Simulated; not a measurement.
# La2Au4Sn4, r2SCAN: a self-consistent calculation at fixed positions

Program: an electronic-structure code (development build), plane waves with its own PAW datasets. The cell is a known structure type with other elements put in, at an estimated volume, with no exact symmetry. It was generated, and needn't be a real material.

## Input

Lengths are in Å, energies in eV and positions fractional. Keys for the starting density, mixing and convergence are left out.

```yaml
crystal:
  lattice:
    - [4.68932001, 0.02060087, 0.00925546]
    - [0.02060087, 4.8283576, -0.00744233]
    - [0.0216498, -0.0174096, 11.33405597]
  atoms:
    - { symbol: La, position: [0.28961, 0.276739, 0.724498] }
    - { symbol: La, position: [0.785956, 0.726972, 0.241608] }
    - { symbol: Au, position: [0.217921, 0.272724, 0.127483] }
    - { symbol: Au, position: [0.70929, 0.752646, 0.887707] }
    - { symbol: Au, position: [0.72977, 0.190214, 0.50646] }
    - { symbol: Au, position: [0.234435, 0.755369, 0.517388] }
    - { symbol: Sn, position: [0.272101, 0.238948, 0.389407] }
    - { symbol: Sn, position: [0.706405, 0.768242, 0.6264] }
    - { symbol: Sn, position: [0.794397, 0.267518, 0.002901] }
    - { symbol: Sn, position: [0.223986, 0.706692, 0.983891] }
kpoints:
  mp_grid: { grid: [4, 4, 2], shift: [0.0, 0.5, 0.5] }
magnetization:
  spin_polarized: false
scf:
  occupations: { method: methfessel_paxton, width: 0.0845 }
  lower_state_search: "off"
hamiltonian:
  pseudopotentials: { kind: paw }
  xc: r2scan
basis:
  ecutwfc: 500
```

## Result

- Free energy: -89342.1675 eV per cell, -8934.2168 eV per atom (its zero depends on the PAW datasets)
- Energy extrapolated to zero smearing: -89342.1676 eV per cell
- Valence electrons: 154
- k-points at the start of the run: 16
- Spin: not polarised

Electrons near each atom are the smooth valence density's integral over a sphere (radii in Å: La 1.40, Au 1.40, Sn 1.40). The spheres may overlap, only waves up to 11 Å⁻¹ are summed, and the values aren't ionic charges.

| Atom | Electrons |
|---|---|
| La 1 | 8.10 |
| La 2 | 8.05 |
| Au 3 | 18.02 |
| Au 4 | 18.03 |
| Au 5 | 18.06 |
| Au 6 | 17.99 |
| Sn 7 | 12.34 |
| Sn 8 | 12.50 |
| Sn 9 | 12.42 |
| Sn 10 | 12.43 |

Long-wave Fourier components of the smooth valence density, as its integral over the cell times exp(-iG·r), in electrons:

| h k l | d, Å | Re | Im |
|---|---|---|---|
| 0 0 1 | 11.334 | -3.91 | 3.45 |
| 0 0 2 | 5.667 | 44.4 | -6.73 |
| 0 1 0 | 4.828 | -0.08 | 0.84 |
| 1 0 0 | 4.689 | -1.14 | -0.83 |
| 0 1 -1 | 4.447 | 11.9 | -0.08 |
| 0 1 1 | 4.437 | -37.1 | 3.85 |
| 1 0 1 | 4.339 | -11.7 | -5.73 |
| 1 0 -1 | 4.327 | 27.0 | 11.3 |
| 0 0 3 | 3.778 | -12.0 | 9.78 |
| 0 1 -2 | 3.681 | 13.3 | -0.47 |
| 0 1 2 | 3.670 | -5.87 | 1.83 |
| 1 0 2 | 3.620 | -5.77 | -3.89 |
| 1 0 -2 | 3.606 | 11.5 | 5.05 |
| 1 1 0 | 3.378 | -11.4 | 5.17 |

This state isn't known to be the ground state.
